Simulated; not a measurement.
# Mn2F4, PBE +U: a self-consistent calculation at fixed positions

Program: an electronic-structure code (development build), plane waves with its own PAW datasets. The cell is a known structure type with other elements put in, at an estimated volume. It was generated, and needn't be a real material.

## Input

Lengths are in Å, energies in eV and positions fractional. Keys for the starting density, mixing and convergence are left out.

```yaml
crystal:
  lattice:
    - [4.95158761, 0.0, 0.0]
    - [0.0, 4.95158761, 0.0]
    - [0.0, 0.0, 3.25493441]
  atoms:
    - { symbol: Mn, position: [0.0, 0.0, 0.0], spin: 5.0 }
    - { symbol: Mn, position: [0.5, 0.5, 0.5], spin: -5.0 }
    - { symbol: F, position: [0.304, 0.304, 0.0] }
    - { symbol: F, position: [0.696, 0.696, 0.0] }
    - { symbol: F, position: [0.804, 0.196, 0.5] }
    - { symbol: F, position: [0.196, 0.804, 0.5] }
kpoints:
  mp_grid: { grid: [4, 4, 6], shift: [0.5, 0.5, 0.0] }
magnetization:
  spin_polarized: true
scf:
  occupations: { method: fermi_dirac }
hamiltonian:
  pseudopotentials: { kind: paw }
  xc: pbe
  hubbard:
    projectors: all-electron-ortho-atomic
    sites: [{ species: Mn, l: d, u_eff: 4.37 }]
basis:
  ecutwfc: 420
```

## Result

- Free energy: -11033.0307 eV per cell, -1838.8385 eV per atom (its zero depends on the PAW datasets)
- Energy extrapolated to zero smearing: -11033.0307 eV per cell
- Valence electrons: 58
- k-points at the start of the run: 24
- Spin: collinear
- Total spin moment of the cell: about 0.0 μB

Electrons near each atom are the smooth valence density's integral over a sphere (radii in Å: Mn 1.40, F 0.96). The spheres may overlap, only waves up to 11 Å⁻¹ are summed, and the values aren't ionic charges. The spin moments are the program's own, from other spheres that don't overlap.

| Atom | Electrons | Spin moment, μB |
|---|---|---|
| Mn 1 | 14.05 | 4.25 |
| Mn 2 | 14.05 | -4.25 |
| F 3 | 6.74 | -0.02 |
| F 4 | 6.74 | -0.02 |
| F 5 | 6.74 | 0.02 |
| F 6 | 6.74 | 0.02 |

Long-wave Fourier components of the smooth valence density, as its integral over the cell times exp(-iG·r), in electrons:

| h k l | d, Å | Re | Im |
|---|---|---|---|
| 1 1 0 | 3.501 | 24.8 | 0.00 |
| 1 -1 0 | 3.501 | 24.8 | 0.00 |
| 0 1 1 | 2.720 | 12.5 | 0.00 |
| 0 1 -1 | 2.720 | 12.5 | 0.00 |
| 1 0 1 | 2.720 | 12.5 | 0.00 |
| 1 0 -1 | 2.720 | 12.5 | 0.00 |
| 0 2 0 | 2.476 | 3.17 | 0.00 |
| 2 0 0 | 2.476 | 3.17 | 0.00 |
| 1 1 1 | 2.384 | -16.9 | 0.00 |
| 1 1 -1 | 2.384 | -16.9 | 0.00 |
| 1 -1 1 | 2.384 | 16.9 | 0.00 |
| 1 -1 -1 | 2.384 | 16.9 | 0.00 |
| 1 2 0 | 2.214 | 10.5 | 0.00 |
| 1 -2 0 | 2.214 | -10.5 | 0.00 |

This state isn't known to be the ground state.
